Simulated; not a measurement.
# I6Cs2Te, r2SCAN with spin-orbit coupling: a self-consistent calculation at fixed positions

Program: an electronic-structure code (development build), plane waves with its own PAW datasets. The cell is strained, with displaced atoms. It was generated, and needn't be a real material.

## Input

Lengths are in Å, energies in eV and positions fractional. Keys for the starting density, mixing and convergence are left out.

```yaml
crystal:
  lattice:
    - [0.027742, 5.786941, 5.853277]
    - [5.820366, -0.020488, 5.901508]
    - [5.873814, 5.88862, -0.073937]
  atoms:
    - { symbol: I, position: [0.746219, 0.261862, 0.265808] }
    - { symbol: I, position: [0.265887, 0.735357, 0.261457] }
    - { symbol: I, position: [0.251445, 0.763489, 0.747693] }
    - { symbol: I, position: [0.756072, 0.253701, 0.752762] }
    - { symbol: I, position: [0.2539, 0.236851, 0.770703] }
    - { symbol: I, position: [0.72709, 0.758444, 0.258427] }
    - { symbol: Cs, position: [0.260467, 0.240012, 0.251305] }
    - { symbol: Cs, position: [0.741874, 0.761911, 0.741925] }
    - { symbol: Te, position: [0.963274, 0.021694, 0.001151] }
kpoints:
  mp_grid: { grid: [3, 3, 3], shift: [0.0, 0.0, 0.0] }
magnetization:
  noncollinear: true
  spin_orbit: true
scf:
  occupations: { method: fermi_dirac }
hamiltonian:
  pseudopotentials: { kind: paw_fr }
  xc: r2scan
basis:
  ecutwfc: 500
```

## Result

- Free energy: -63433.7544 eV per cell, -7048.1949 eV per atom (its zero depends on the PAW datasets)
- Energy extrapolated to zero smearing: -63433.7528 eV per cell
- Valence electrons: 136
- k-points at the start of the run: 14
- Spin: spinor wavefunctions, with every site's spin moment under 0.01 μB

Electrons near each atom are the smooth valence density's integral over a sphere (radii in Å: I 1.40, Cs 1.40, Te 1.40). The spheres may overlap, only waves up to 11 Å⁻¹ are summed, and the values aren't ionic charges.

| Atom | Electrons |
|---|---|
| I 1 | 15.07 |
| I 2 | 15.07 |
| I 3 | 15.07 |
| I 4 | 15.12 |
| I 5 | 15.07 |
| I 6 | 15.07 |
| Cs 7 | 6.67 |
| Cs 8 | 6.67 |
| Te 9 | 13.85 |

Long-wave Fourier components of the smooth valence density, as the integral over the cell of the density times exp(-iG·r), in electrons:

| h k l | d, Å | Re | Im |
|---|---|---|---|
| 0 0 1 | 6.860 | 12.2 | -0.25 |
| 0 1 0 | 6.777 | 15.3 | -1.76 |
| 1 1 1 | 6.747 | 11.4 | 1.15 |
| 1 0 0 | 6.704 | 8.79 | 2.83 |
| 1 1 0 | 5.913 | 29.6 | -3.85 |
| 1 0 1 | 5.847 | 29.3 | 4.16 |
| 0 1 1 | 5.833 | 29.6 | -1.09 |
| 0 1 -1 | 4.201 | -4.03 | -7.42 |
| 1 0 -1 | 4.161 | -4.26 | -3.24 |
| 1 1 2 | 4.158 | -4.02 | 5.59 |
| 1 2 1 | 4.144 | -3.93 | 3.30 |
| 2 1 1 | 4.115 | -4.56 | 3.59 |
| 1 -1 0 | 4.101 | -5.18 | 5.64 |
| 1 1 -1 | 3.587 | 7.27 | 1.02 |

This state isn't known to be the ground state.
